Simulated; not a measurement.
# Ni2Hf2, PBE with spin-orbit coupling: a self-consistent calculation at fixed positions

Program: an electronic-structure code (development build), plane waves with its own PAW datasets. The cell is a known structure type with other elements put in, at an estimated volume. It was generated, and needn't be a real material.

## Input

Lengths are in Å, energies in eV and positions fractional. Keys for the starting density, mixing and convergence are left out.

```yaml
crystal:
  lattice:
    - [6.337948, 0.0, 0.0]
    - [0.0, 3.168974, 0.0]
    - [0.0, 0.0, 3.168974]
  atoms:
    - { symbol: Ni, position: [0.25, 0.5, 0.5], spin: 2, spin_axis: [0.0, 0.0, 1.0] }
    - { symbol: Ni, position: [0.75, 0.5, 0.5], spin: 2, spin_axis: [0.0, 0.0, 1.0] }
    - { symbol: Hf, position: [0.0, 0.0, 0.0] }
    - { symbol: Hf, position: [0.5, 0.0, 0.0] }
kpoints:
  mp_grid: { grid: [3, 6, 6], shift: [0.0, 0.0, 0.0] }
magnetization:
  noncollinear: true
  spin_orbit: true
scf:
  occupations: { method: fermi_dirac }
hamiltonian:
  pseudopotentials: { kind: paw_fr }
  xc: pbe
basis:
  ecutwfc: 420
```

## Result

- Free energy: -43161.7547 eV per cell, -10790.4387 eV per atom (its zero depends on the PAW datasets)
- Energy extrapolated to zero smearing: -43161.6764 eV per cell
- Valence electrons: 88
- k-points at the start of the run: 32
- Spin: spinor wavefunctions, with every site's spin moment under 0.01 μB

Electrons near each atom are the smooth valence density's integral over a sphere (radii in Å: Ni 1.38, Hf 1.40). The spheres may overlap, only waves up to 11 Å⁻¹ are summed, and the values aren't ionic charges.

| Atom | Electrons |
|---|---|
| Ni 1 | 17.88 |
| Ni 2 | 17.88 |
| Hf 3 | 24.06 |
| Hf 4 | 24.06 |

Long-wave Fourier components of the smooth valence density, as the integral over the cell of the density times exp(-iG·r), in electrons:

| h k l | d, Å | Re | Im |
|---|---|---|---|
| 0 0 1 | 3.169 | 7.98 | 0.00 |
| 0 1 0 | 3.169 | 7.98 | 0.00 |
| 2 0 0 | 3.169 | 7.98 | 0.00 |
| 0 1 1 | 2.241 | 50.2 | 0.00 |
| 0 1 -1 | 2.241 | 50.2 | 0.00 |
| 2 0 1 | 2.241 | 50.2 | 0.00 |
| 2 0 -1 | 2.241 | 50.2 | 0.00 |
| 2 1 0 | 2.241 | 50.2 | 0.00 |
| 2 -1 0 | 2.241 | 50.2 | 0.00 |
| 2 1 1 | 1.830 | 2.60 | 0.00 |
| 2 1 -1 | 1.830 | 2.60 | 0.00 |
| 2 -1 1 | 1.830 | 2.60 | 0.00 |
| 2 -1 -1 | 1.830 | 2.60 | 0.00 |
| 0 0 2 | 1.585 | 34.0 | 0.00 |

This state isn't known to be the ground state.
